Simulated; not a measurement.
# O2Bi2Co2, a composed functional: a self-consistent calculation at fixed positions

Program: an electronic-structure code (development build), plane waves with its own PAW datasets. The cell is a known structure type with other elements put in, at an estimated volume. It was generated, and needn't be a real material.

## Input

Lengths are in Å, energies in eV and positions fractional. Keys for the starting density, mixing and convergence are left out.

```yaml
crystal:
  lattice:
    - [-4.57266817, 0.0, 0.0]
    - [0.0, 0.0, 5.30361146]
    - [0.0, 4.60233693, 2.65180523]
  atoms:
    - { symbol: O, position: [0.75, 0.1337, 0.7342] }
    - { symbol: O, position: [0.25, 0.8679, 0.2658] }
    - { symbol: Bi, position: [0.75, 0.6725, 0.655] }
    - { symbol: Bi, position: [0.25, 0.3275, 0.345] }
    - { symbol: Co, position: [0.0, 0.0062, 0.0] }
    - { symbol: Co, position: [0.5, 0.0062, 0.0] }
kpoints:
  mp_grid: { grid: [4, 4, 4], shift: [0.5, 0.0, 0.0] }
magnetization:
  spin_polarized: false
scf:
  occupations: { method: cold, width: 0.0781 }
  lower_state_search: "off"
hamiltonian:
  pseudopotentials: { kind: paw }
  xc: { exchange: { rpw86: 0.32, slater: 0.68 }, correlation: pbesol }
basis:
  ecutwfc: 420
```

## Result

- Free energy: -35586.5383 eV per cell, -5931.0897 eV per atom (its zero depends on the PAW datasets)
- Energy extrapolated to zero smearing: -35586.5384 eV per cell
- Valence electrons: 76
- k-points at the start of the run: 14
- Spin: not polarised

Electrons near each atom are the smooth valence density's integral over a sphere (radii in Å: O 0.95, Bi 1.40, Co 1.39). The spheres may overlap, only waves up to 11 Å⁻¹ are summed, and the values aren't ionic charges.

| Atom | Electrons |
|---|---|
| O 1 | 5.82 |
| O 2 | 5.82 |
| Bi 3 | 12.59 |
| Bi 4 | 12.59 |
| Co 5 | 18.19 |
| Co 6 | 18.19 |

Long-wave Fourier components of the smooth valence density, as its integral over the cell times exp(-iG·r), in electrons:

| h k l | d, Å | Re | Im |
|---|---|---|---|
| 0 0 1 | 4.602 | 16.1 | 0.00 |
| 0 1 0 | 4.595 | 26.2 | -1.19 |
| 0 1 1 | 4.595 | 26.2 | -1.19 |
| 1 0 1 | 3.244 | -22.9 | 0.00 |
| 1 0 -1 | 3.244 | 22.9 | 0.00 |
| 1 1 0 | 3.241 | -8.14 | -0.03 |
| 1 -1 0 | 3.241 | 8.14 | -0.03 |
| 1 1 1 | 3.241 | 8.14 | 0.03 |
| 1 -1 -1 | 3.241 | -8.14 | 0.03 |
| 0 1 -1 | 2.656 | 30.4 | -0.89 |
| 0 1 2 | 2.656 | 30.4 | -0.89 |
| 0 2 1 | 2.652 | 45.0 | -1.90 |
| 0 0 2 | 2.301 | 10.3 | 0.00 |
| 0 2 0 | 2.298 | 14.2 | -1.65 |

This state isn't known to be the ground state.
